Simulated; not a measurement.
# Ho4N4, PBE: a self-consistent calculation at fixed positions

Program: an electronic-structure code (development build), plane waves with its own PAW datasets. The cell is strained, with displaced atoms. It was generated, and needn't be a real material.

## Input

Lengths are in Å, energies in eV and positions fractional. Keys for the starting density, mixing and convergence are left out.

```yaml
crystal:
  lattice:
    - [0.000931, -0.033061, 4.807321]
    - [4.805881, -0.04882, 0.000931]
    - [2.354586, 4.781032, 2.371065]
  atoms:
    - { symbol: Ho, position: [0.014002, 0.974132, 0.002369], spin: 4.0 }
    - { symbol: Ho, position: [0.484268, 0.478763, 0.013108], spin: -4.0 }
    - { symbol: Ho, position: [0.74044, 0.224988, 0.492703], spin: 4.0 }
    - { symbol: Ho, position: [0.251116, 0.761109, 0.481084], spin: -4.0 }
    - { symbol: "N", position: [0.294585, 0.274115, 0.516769], spin: 0.0 }
    - { symbol: "N", position: [0.739181, 0.739254, 0.493492], spin: 0.0 }
    - { symbol: "N", position: [0.525024, 0.01945, 0.9724], spin: 0.0 }
    - { symbol: "N", position: [0.001811, 0.465922, 0.021409], spin: 0.0 }
kpoints:
  mp_grid: { grid: [4, 4, 4], shift: [0.0, 0.0, 0.5] }
magnetization:
  spin_polarized: true
scf:
  occupations: { method: fermi_dirac }
hamiltonian:
  pseudopotentials: { kind: paw }
  xc: pbe
basis:
  ecutwfc: 420
```

## Result

- Free energy: -46824.1878 eV per cell, -5853.0235 eV per atom (its zero depends on the PAW datasets)
- Energy extrapolated to zero smearing: -46824.1366 eV per cell
- Valence electrons: 104
- k-points at the start of the run: 32
- Spin: collinear
- Total spin moment of the cell: about 0.1 μB

Electrons near each atom are the smooth valence density's integral over a sphere (radii in Å: Ho 1.40, N 1.02). The spheres may overlap, only waves up to 11 Å⁻¹ are summed, and the values aren't ionic charges. The spin moments are the program's own, from other spheres that don't overlap.

| Atom | Electrons | Spin moment, μB |
|---|---|---|
| Ho 1 | 19.09 | 3.83 |
| Ho 2 | 19.07 | -3.80 |
| Ho 3 | 19.26 | 3.83 |
| Ho 4 | 19.05 | -3.79 |
| N 5 | 4.91 | 0.01 |
| N 6 | 4.85 | 0.00 |
| N 7 | 4.87 | 0.01 |
| N 8 | 4.86 | 0.01 |

Long-wave Fourier components of the smooth valence density, as its integral over the cell times exp(-iG·r), in electrons:

| h k l | d, Å | Re | Im |
|---|---|---|---|
| 0 0 1 | 4.821 | -0.01 | -4.04 |
| 0 1 0 | 4.336 | 2.78 | -0.81 |
| 1 0 0 | 4.326 | -2.55 | -2.28 |
| 1 0 1 | 4.279 | 1.90 | -3.00 |
| 0 1 1 | 4.266 | -1.07 | 1.02 |
| 1 1 1 | 3.399 | -0.26 | -2.53 |
| 1 -1 0 | 3.398 | -0.30 | -3.11 |
| 1 1 0 | 2.810 | 38.0 | 6.91 |
| 1 -1 1 | 2.784 | 37.5 | -1.87 |
| 1 -1 -1 | 2.771 | 37.4 | -3.71 |
| 1 1 2 | 2.747 | 37.6 | 8.57 |
| 0 1 -1 | 2.697 | -3.38 | -2.35 |
| 1 0 -1 | 2.689 | 2.66 | -1.85 |
| 1 0 2 | 2.655 | -1.10 | -1.61 |

This state isn't known to be the ground state. An open f shell has many self-consistent states, and a run often ends in a higher one.
